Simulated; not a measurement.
# Ir2Er, LDA: a self-consistent calculation at fixed positions

Program: an electronic-structure code (development build), plane waves with its own PAW datasets. The cell is a known structure type with other elements put in, at an estimated volume. It was generated, and needn't be a real material.

## Input

Lengths are in Å, energies in eV and positions fractional. Keys for the starting density, mixing and convergence are left out.

```yaml
crystal:
  lattice:
    - [0.0, 4.04514365, 0.0]
    - [4.04514365, 0.0, 0.0]
    - [2.02257233, 2.02257233, -4.94881431]
  atoms:
    - { symbol: Ir, position: [0.75, 0.25, 0.5] }
    - { symbol: Ir, position: [0.25, 0.75, 0.5] }
    - { symbol: Er, position: [0.0, 0.0, 0.0] }
kpoints:
  mp_grid: { grid: [5, 5, 4], shift: [0.0, 0.0, 0.0] }
magnetization:
  spin_polarized: false
scf:
  occupations: { method: methfessel_paxton, width: 0.024 }
  lower_state_search: "off"
hamiltonian:
  pseudopotentials: { kind: paw }
  xc: lda
basis:
  ecutwfc: 420
```

## Result

- Free energy: -35186.0373 eV per cell, -11728.6791 eV per atom (its zero depends on the PAW datasets)
- Energy extrapolated to zero smearing: -35186.0372 eV per cell
- Valence electrons: 56
- k-points at the start of the run: 33
- Spin: not polarised

Electrons near each atom are the smooth valence density's integral over a sphere (radii in Å: Ir 1.40, Er 1.40). The spheres may overlap, only waves up to 11 Å⁻¹ are summed, and the values aren't ionic charges.

| Atom | Electrons |
|---|---|
| Ir 1 | 15.62 |
| Ir 2 | 15.62 |
| Er 3 | 19.88 |

Long-wave Fourier components of the smooth valence density, as its integral over the cell times exp(-iG·r), in electrons:

| h k l | d, Å | Re | Im |
|---|---|---|---|
| 0 0 1 | 4.949 | -9.38 | 0.00 |
| 0 1 0 | 3.744 | 16.4 | 0.00 |
| 0 1 1 | 3.744 | 16.4 | 0.00 |
| 1 0 0 | 3.744 | 16.4 | 0.00 |
| 1 0 1 | 3.744 | 16.4 | 0.00 |
| 1 1 1 | 2.860 | -4.68 | 0.00 |
| 1 -1 0 | 2.860 | -4.68 | 0.00 |
| 0 1 2 | 2.557 | 13.0 | 0.00 |
| 0 1 -1 | 2.557 | 13.0 | 0.00 |
| 1 0 2 | 2.557 | 13.0 | 0.00 |
| 1 0 -1 | 2.557 | 13.0 | 0.00 |
| 1 1 0 | 2.477 | 28.5 | 0.00 |
| 1 1 2 | 2.477 | 28.5 | 0.00 |
| 1 -1 1 | 2.477 | 28.5 | 0.00 |

This state isn't known to be the ground state.
